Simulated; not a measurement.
# Rh2LuGe2, PBE: a self-consistent calculation at fixed positions

Program: an electronic-structure code (development build), plane waves with its own PAW datasets. The cell is a known structure type with other elements put in, then strained and with its atoms displaced. It was generated, and needn't be a real material.

## Input

Lengths are in Å, energies in eV and positions fractional. Keys for the starting density, mixing and convergence are left out.

```yaml
crystal:
  lattice:
    - [0.007795, 4.025798, 0.035279]
    - [4.002056, 0.007795, 0.007774]
    - [1.995334, 1.973271, -4.971849]
  atoms:
    - { symbol: Rh, position: [0.68991, 0.297709, 0.494349] }
    - { symbol: Rh, position: [0.274876, 0.741444, 0.493067] }
    - { symbol: Lu, position: [0.955752, 0.067529, 0.067225] }
    - { symbol: Ge, position: [0.359304, 0.339811, 0.251764] }
    - { symbol: Ge, position: [0.689702, 0.656128, 0.72675] }
kpoints:
  mp_grid: { grid: [5, 5, 4], shift: [0.0, 0.0, 0.0] }
magnetization:
  spin_polarized: false
scf:
  occupations: { method: fermi_dirac }
  lower_state_search: "off"
hamiltonian:
  pseudopotentials: { kind: paw }
  xc: pbe
basis:
  ecutwfc: 420
```

## Result

- Free energy: -36129.3843 eV per cell, -7225.8769 eV per atom (its zero depends on the PAW datasets)
- Energy extrapolated to zero smearing: -36129.3366 eV per cell
- Valence electrons: 87
- k-points at the start of the run: 51
- Spin: not polarised

Electrons near each atom are the smooth valence density's integral over a sphere (radii in Å: Rh 1.40, Lu 1.40, Ge 1.40). The spheres may overlap, only waves up to 11 Å⁻¹ are summed, and the values aren't ionic charges.

| Atom | Electrons |
|---|---|
| Rh 1 | 16.91 |
| Rh 2 | 16.90 |
| Lu 3 | 23.00 |
| Ge 4 | 13.89 |
| Ge 5 | 13.66 |

Long-wave Fourier components of the smooth valence density, as the integral over the cell of the density times exp(-iG·r), in electrons:

| h k l | d, Å | Re | Im |
|---|---|---|---|
| 0 0 1 | 4.993 | -10.9 | -10.0 |
| 1 0 0 | 3.756 | 1.01 | 6.23 |
| 0 1 0 | 3.720 | 1.32 | -7.57 |
| 1 0 1 | 3.711 | 7.78 | -0.25 |
| 0 1 1 | 3.710 | 0.07 | -16.1 |
| 1 1 1 | 2.844 | 10.9 | -10.8 |
| 1 -1 0 | 2.833 | 13.1 | 3.28 |
| 1 0 -1 | 2.587 | 32.4 | 6.91 |
| 0 1 -1 | 2.564 | 34.0 | -1.40 |
| 0 1 2 | 2.554 | 12.8 | -12.9 |
| 1 0 2 | 2.543 | 19.5 | -9.40 |
| 0 0 2 | 2.496 | 10.9 | -12.3 |
| 1 1 0 | 2.487 | 25.2 | -1.36 |
| 1 -1 -1 | 2.474 | 20.1 | 17.2 |

This state isn't known to be the ground state.
